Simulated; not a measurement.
# Cs2Si2S2, PBEsol: a self-consistent calculation at fixed positions

Program: an electronic-structure code (development build), plane waves with its own PAW datasets. The cell is a known structure type with other elements put in, then strained and with its atoms displaced. It was generated, and needn't be a real material.

## Input

Lengths are in Å, energies in eV and positions fractional. Keys for the starting density, mixing and convergence are left out.

```yaml
crystal:
  lattice:
    - [3.352122, 4.017529, -0.116976]
    - [3.308482, -3.982484, 0.053377]
    - [0.065779, 0.14149, -6.771526]
  atoms:
    - { symbol: Cs, position: [0.339937, 0.587619, 0.731377] }
    - { symbol: Cs, position: [0.557255, 0.339466, 0.252684] }
    - { symbol: Si, position: [0.019915, 0.013621, 0.99844] }
    - { symbol: Si, position: [0.97019, 0.056817, 0.518639] }
    - { symbol: S, position: [0.841277, 0.216293, 0.751143] }
    - { symbol: S, position: [0.232289, 0.787384, 0.329212] }
kpoints:
  mp_grid: { grid: [4, 4, 3], shift: [0.0, 0.0, 0.5] }
magnetization:
  spin_polarized: false
scf:
  occupations: { method: fermi_dirac }
  lower_state_search: "off"
hamiltonian:
  pseudopotentials: { kind: paw }
  xc: pbesol
basis:
  ecutwfc: 420
```

## Result

- Free energy: -14182.9222 eV per cell, -2363.8204 eV per atom (its zero depends on the PAW datasets)
- Energy extrapolated to zero smearing: -14182.8237 eV per cell
- Valence electrons: 38
- k-points at the start of the run: 26
- Spin: not polarised

Electrons near each atom are the smooth valence density's integral over a sphere (radii in Å: Cs 1.40, Si 1.40, S 1.32). The spheres may overlap, only waves up to 11 Å⁻¹ are summed, and the values aren't ionic charges.

| Atom | Electrons |
|---|---|
| Cs 1 | 6.75 |
| Cs 2 | 6.72 |
| Si 3 | 2.93 |
| Si 4 | 3.55 |
| S 5 | 5.62 |
| S 6 | 5.21 |

Long-wave Fourier components of the smooth valence density, as its integral over the cell times exp(-iG·r), in electrons:

| h k l | d, Å | Re | Im |
|---|---|---|---|
| 0 0 1 | 6.766 | -3.34 | 0.81 |
| 1 0 0 | 5.142 | -0.71 | -3.56 |
| 0 1 0 | 5.091 | -1.26 | -2.95 |
| 1 0 1 | 4.179 | -0.68 | 5.66 |
| 0 1 -1 | 4.093 | -0.34 | -0.27 |
| 0 1 1 | 4.045 | 0.89 | -2.78 |
| 1 0 -1 | 4.014 | 1.18 | -2.12 |
| 1 -1 0 | 3.997 | -1.88 | 2.48 |
| 1 -1 1 | 3.507 | -9.33 | -0.94 |
| 0 0 2 | 3.383 | -9.47 | 1.81 |
| 1 -1 -1 | 3.380 | 12.2 | -0.61 |
| 1 1 0 | 3.330 | 14.5 | 1.74 |
| 1 1 1 | 3.010 | -0.53 | 0.55 |
| 1 1 -1 | 2.965 | -2.77 | -0.67 |

This state isn't known to be the ground state.
